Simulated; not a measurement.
# Hg2Y2Cd2Se6, r2SCAN: a self-consistent calculation at fixed positions

Program: an electronic-structure code (development build), plane waves with its own PAW datasets. The cell is a known structure type with other elements put in, at an estimated volume. It was generated, and needn't be a real material.

## Input

Lengths are in Å, energies in eV and positions fractional. Keys for the starting density, mixing and convergence are left out.

```yaml
crystal:
  lattice:
    - [4.010673, 0.0, 0.0]
    - [2.005336, -7.484173, 0.0]
    - [0.0, 0.0, -10.468947]
  atoms:
    - { symbol: Hg, position: [0.74239, 0.51522, 0.75] }
    - { symbol: Hg, position: [0.25761, 0.48478, 0.25] }
    - { symbol: "Y", position: [0.0, 0.0, 0.0] }
    - { symbol: "Y", position: [0.0, 0.0, 0.5] }
    - { symbol: Cd, position: [0.45766, 0.08468, 0.75] }
    - { symbol: Cd, position: [0.54234, 0.91532, 0.25] }
    - { symbol: Se, position: [0.37962, 0.24076, 0.95493] }
    - { symbol: Se, position: [0.62038, 0.75924, 0.45493] }
    - { symbol: Se, position: [0.62038, 0.75924, 0.04507] }
    - { symbol: Se, position: [0.37962, 0.24076, 0.54507] }
    - { symbol: Se, position: [0.05921, 0.88158, 0.75] }
    - { symbol: Se, position: [0.94079, 0.11842, 0.25] }
kpoints:
  mp_grid: { grid: [5, 3, 2], shift: [0.5, 0.0, 0.5] }
magnetization:
  spin_polarized: false
scf:
  occupations: { method: methfessel_paxton, width: 0.0293 }
  lower_state_search: "off"
hamiltonian:
  pseudopotentials: { kind: paw }
  xc: r2scan
basis:
  ecutwfc: 500
```

## Result

- Free energy: -84790.2188 eV per cell, -7065.8516 eV per atom (its zero depends on the PAW datasets)
- Energy extrapolated to zero smearing: -84790.2180 eV per cell
- Valence electrons: 198
- k-points at the start of the run: 8
- Spin: not polarised

Electrons near each atom are the smooth valence density's integral over a sphere (radii in Å: Hg 1.40, Y 1.40, Cd 1.40, Se 1.40). The spheres may overlap, only waves up to 11 Å⁻¹ are summed, and the values aren't ionic charges.

| Atom | Electrons |
|---|---|
| Hg 1 | 18.41 |
| Hg 2 | 18.41 |
| Y 3 | 8.99 |
| Y 4 | 8.99 |
| Cd 5 | 19.09 |
| Cd 6 | 19.09 |
| Se 7 | 15.17 |
| Se 8 | 15.17 |
| Se 9 | 15.17 |
| Se 10 | 15.17 |
| Se 11 | 15.24 |
| Se 12 | 15.24 |

Long-wave Fourier components of the smooth valence density, as its integral over the cell times exp(-iG·r), in electrons:

| h k l | d, Å | Re | Im |
|---|---|---|---|
| 0 1 0 | 7.484 | 39.5 | 0.00 |
| 0 1 1 | 6.088 | 11.3 | 0.00 |
| 0 1 -1 | 6.088 | -11.3 | 0.00 |
| 0 0 2 | 5.234 | -32.4 | 0.00 |
| 0 1 2 | 4.289 | 1.16 | 0.00 |
| 0 1 -2 | 4.289 | 1.16 | 0.00 |
| 1 0 0 | 3.874 | -31.1 | 0.00 |
| 1 1 0 | 3.874 | -31.1 | 0.00 |
| 0 2 0 | 3.742 | 9.47 | 0.00 |
| 1 1 1 | 3.633 | 2.55 | 0.00 |
| 1 1 -1 | 3.633 | -2.55 | 0.00 |
| 1 0 1 | 3.633 | -2.55 | 0.00 |
| 1 0 -1 | 3.633 | 2.55 | 0.00 |
| 0 2 1 | 3.524 | 8.81 | 0.00 |

This state isn't known to be the ground state.
